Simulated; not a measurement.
# NaS2Gd, PBE: a self-consistent calculation at fixed positions

Program: an electronic-structure code (development build), plane waves with its own PAW datasets. The system is an isolated atom, molecule or cluster in a periodic box.

## Input

Lengths are in Å, energies in eV and positions fractional. Keys for the starting density, mixing and convergence are left out.

```yaml
crystal:
  lattice:
    - [13.309972, 0.0, 0.0]
    - [0.0, 15.412503, 0.0]
    - [0.0, 0.0, 15.513608]
  atoms:
    - { symbol: Na, position: [0.438371649, 0.378570199, 0.521985659] }
    - { symbol: S, position: [0.459659928, 0.50458928, 0.37610298] }
    - { symbol: Gd, position: [0.559882805, 0.621429801, 0.483428327] }
    - { symbol: S, position: [0.561628351, 0.505431967, 0.62389702] }
kpoints:
  mp_grid: { grid: [1, 1, 1], shift: [0.0, 0.0, 0.0] }
magnetization:
  spin_polarized: false
scf:
  occupations: { method: cold, width: 0.0514 }
  lower_state_search: "off"
hamiltonian:
  pseudopotentials: { kind: paw }
  xc: pbe
basis:
  ecutwfc: 420
```

## Result

- Free energy: -12615.5168 eV per cell, -3153.8792 eV per atom (its zero depends on the PAW datasets)
- Energy extrapolated to zero smearing: -12615.5189 eV per cell
- Valence electrons: 39
- k-points at the start of the run: 1
- Spin: not polarised

Electrons near each atom are the smooth valence density's integral over a sphere (radii in Å: Na 1.40, S 1.32, Gd 1.40). The spheres may overlap, only waves up to 11 Å⁻¹ are summed, and the values aren't ionic charges.

| Atom | Electrons |
|---|---|
| Na 1 | 8.11 |
| S 2 | 5.08 |
| Gd 3 | 15.76 |
| S 4 | 5.07 |

Long-wave Fourier components of the smooth valence density, as its integral over the cell times exp(-iG·r), in electrons:

| h k l | d, Å | Re | Im |
|---|---|---|---|
| 0 0 1 | 15.514 | -34.1 | -0.59 |
| 0 1 0 | 15.412 | -31.2 | 6.25 |
| 1 0 0 | 13.310 | -35.3 | 3.81 |
| 0 1 1 | 10.934 | 28.6 | -5.50 |
| 0 1 -1 | 10.934 | 24.8 | -6.32 |
| 1 0 1 | 10.102 | 29.2 | -2.73 |
| 1 0 -1 | 10.102 | 32.6 | -4.18 |
| 1 1 0 | 10.074 | 22.0 | -8.48 |
| 1 -1 0 | 10.074 | 34.4 | 2.74 |
| 1 1 1 | 8.449 | -18.0 | 7.35 |
| 1 1 -1 | 8.449 | -18.3 | 8.40 |
| 1 -1 1 | 8.449 | -26.6 | -3.32 |
| 1 -1 -1 | 8.449 | -33.8 | -2.19 |
| 0 0 2 | 7.757 | 23.3 | 1.05 |

A later search on this cell and these settings reached a state 1.3 meV per atom lower, so the state above isn't the ground state.
